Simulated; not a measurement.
# SiAu, a composed functional: a self-consistent calculation at fixed positions

Program: an electronic-structure code (development build), plane waves with its own PAW datasets. The system is an isolated atom, molecule or cluster in a periodic box.

## Input

Lengths are in Å, energies in eV and positions fractional. Keys for the starting density, mixing and convergence are left out.

```yaml
crystal:
  lattice:
    - [11.886573, 0.0, 0.0]
    - [0.0, 10.423018, 0.0]
    - [0.0, 0.0, 10.906305]
  atoms:
    - { symbol: Si, position: [0.700576, 0.688958, 0.637201] }
    - { symbol: Au, position: [0.614492, 0.489691, 0.668142] }
kpoints:
  mp_grid: { grid: [1, 1, 1], shift: [0.0, 0.0, 0.0] }
magnetization:
  spin_polarized: false
scf:
  occupations: { method: fermi_dirac }
  lower_state_search: "off"
hamiltonian:
  pseudopotentials: { kind: paw }
  xc: { exchange: r2scan, correlation: pbesol }
basis:
  ecutwfc: 500
```

## Result

- Free energy: -13813.3754 eV per cell, -6906.6877 eV per atom (its zero depends on the PAW datasets)
- Energy extrapolated to zero smearing: -13813.2630 eV per cell
- Valence electrons: 23
- k-points at the start of the run: 1
- Spin: not polarised

Electrons near each atom are the smooth valence density's integral over a sphere (radii in Å: Si 1.40, Au 1.40). The spheres may overlap, only waves up to 11 Å⁻¹ are summed, and the values aren't ionic charges.

| Atom | Electrons |
|---|---|
| Si 1 | 2.81 |
| Au 2 | 17.79 |

Long-wave Fourier components of the smooth valence density, as its integral over the cell times exp(-iG·r), in electrons:

| h k l | d, Å | Re | Im |
|---|---|---|---|
| 1 0 0 | 11.887 | -14.9 | 15.6 |
| 0 0 1 | 10.906 | -11.3 | 18.6 |
| 0 1 0 | 10.423 | -19.5 | 2.16 |
| 1 0 1 | 8.036 | -5.32 | -20.0 |
| 1 0 -1 | 8.036 | 19.7 | 4.53 |
| 1 1 0 | 7.837 | 11.5 | -12.9 |
| 1 -1 0 | 7.837 | 15.7 | -12.6 |
| 0 1 1 | 7.535 | 8.06 | -17.5 |
| 0 1 -1 | 7.535 | 10.7 | 14.7 |
| 1 1 1 | 6.364 | 5.32 | 16.3 |
| 1 1 -1 | 6.364 | -15.7 | -3.67 |
| 1 -1 1 | 6.364 | 2.72 | 18.7 |
| 1 -1 -1 | 6.364 | -18.3 | -6.64 |
| 2 0 0 | 5.943 | -0.14 | -18.1 |

This state isn't known to be the ground state.
